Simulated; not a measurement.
# Zr2OsSc6, r2SCAN: a self-consistent calculation at fixed positions

Program: an electronic-structure code (development build), plane waves with its own PAW datasets. The cell is a known structure type with other elements put in, then strained and with its atoms displaced. It was generated, and needn't be a real material.

## Input

Lengths are in Å, energies in eV and positions fractional. Keys for the starting density, mixing and convergence are left out.

```yaml
crystal:
  lattice:
    - [7.047193, 0.16368, -0.049761]
    - [-3.381845, 6.293373, 0.1778]
    - [-0.02521, 0.089457, 3.722452]
  atoms:
    - { symbol: Zr, position: [0.33995, 0.664131, 0.009156] }
    - { symbol: Zr, position: [0.666997, 0.332337, 0.016043] }
    - { symbol: Os, position: [0.996831, 0.000825, 0.498066] }
    - { symbol: Sc, position: [0.623493, 0.992674, 0.502249] }
    - { symbol: Sc, position: [0.39695, 0.38577, 0.48664] }
    - { symbol: Sc, position: [0.988359, 0.605348, 0.513702] }
    - { symbol: Sc, position: [0.241056, 0.998843, 0.992012] }
    - { symbol: Sc, position: [0.762021, 0.774688, 0.997939] }
    - { symbol: Sc, position: [0.997079, 0.24437, 0.993693] }
kpoints:
  mp_grid: { grid: [3, 3, 5], shift: [0.0, 0.0, 0.0] }
magnetization:
  spin_polarized: false
scf:
  occupations: { method: gaussian, width: 0.272 }
  lower_state_search: "off"
hamiltonian:
  pseudopotentials: { kind: paw }
  xc: r2scan
basis:
  ecutwfc: 500
```

## Result

- Free energy: -32628.3868 eV per cell, -3625.3763 eV per atom (its zero depends on the PAW datasets)
- Energy extrapolated to zero smearing: -32628.2041 eV per cell
- Valence electrons: 106
- k-points at the start of the run: 23
- Spin: not polarised

Electrons near each atom are the smooth valence density's integral over a sphere (radii in Å: Zr 1.40, Os 1.40, Sc 1.40). The spheres may overlap, only waves up to 11 Å⁻¹ are summed, and the values aren't ionic charges.

| Atom | Electrons |
|---|---|
| Zr 1 | 10.38 |
| Zr 2 | 10.42 |
| Os 3 | 15.47 |
| Sc 4 | 9.86 |
| Sc 5 | 9.78 |
| Sc 6 | 9.74 |
| Sc 7 | 9.98 |
| Sc 8 | 10.09 |
| Sc 9 | 10.04 |

Long-wave Fourier components of the smooth valence density, as its integral over the cell times exp(-iG·r), in electrons:

| h k l | d, Å | Re | Im |
|---|---|---|---|
| 0 1 0 | 6.365 | 10.0 | -0.20 |
| 1 0 0 | 6.285 | 9.46 | 2.31 |
| 1 -1 0 | 6.045 | 10.4 | 1.35 |
| 0 0 1 | 3.719 | 3.68 | -0.39 |
| 1 1 0 | 3.710 | 9.27 | 3.23 |
| 1 -2 0 | 3.563 | 11.2 | 3.57 |
| 2 -1 0 | 3.521 | 6.33 | -2.94 |
| 0 1 1 | 3.281 | -5.66 | 0.77 |
| 1 -1 -1 | 3.220 | -6.03 | 1.13 |
| 1 0 1 | 3.215 | -5.32 | 0.54 |
| 1 0 -1 | 3.186 | -5.34 | -2.74 |
| 0 2 0 | 3.182 | 6.31 | 2.19 |
| 0 1 -1 | 3.145 | -3.77 | -0.86 |
| 2 0 0 | 3.143 | 5.78 | 1.85 |

This state isn't known to be the ground state.
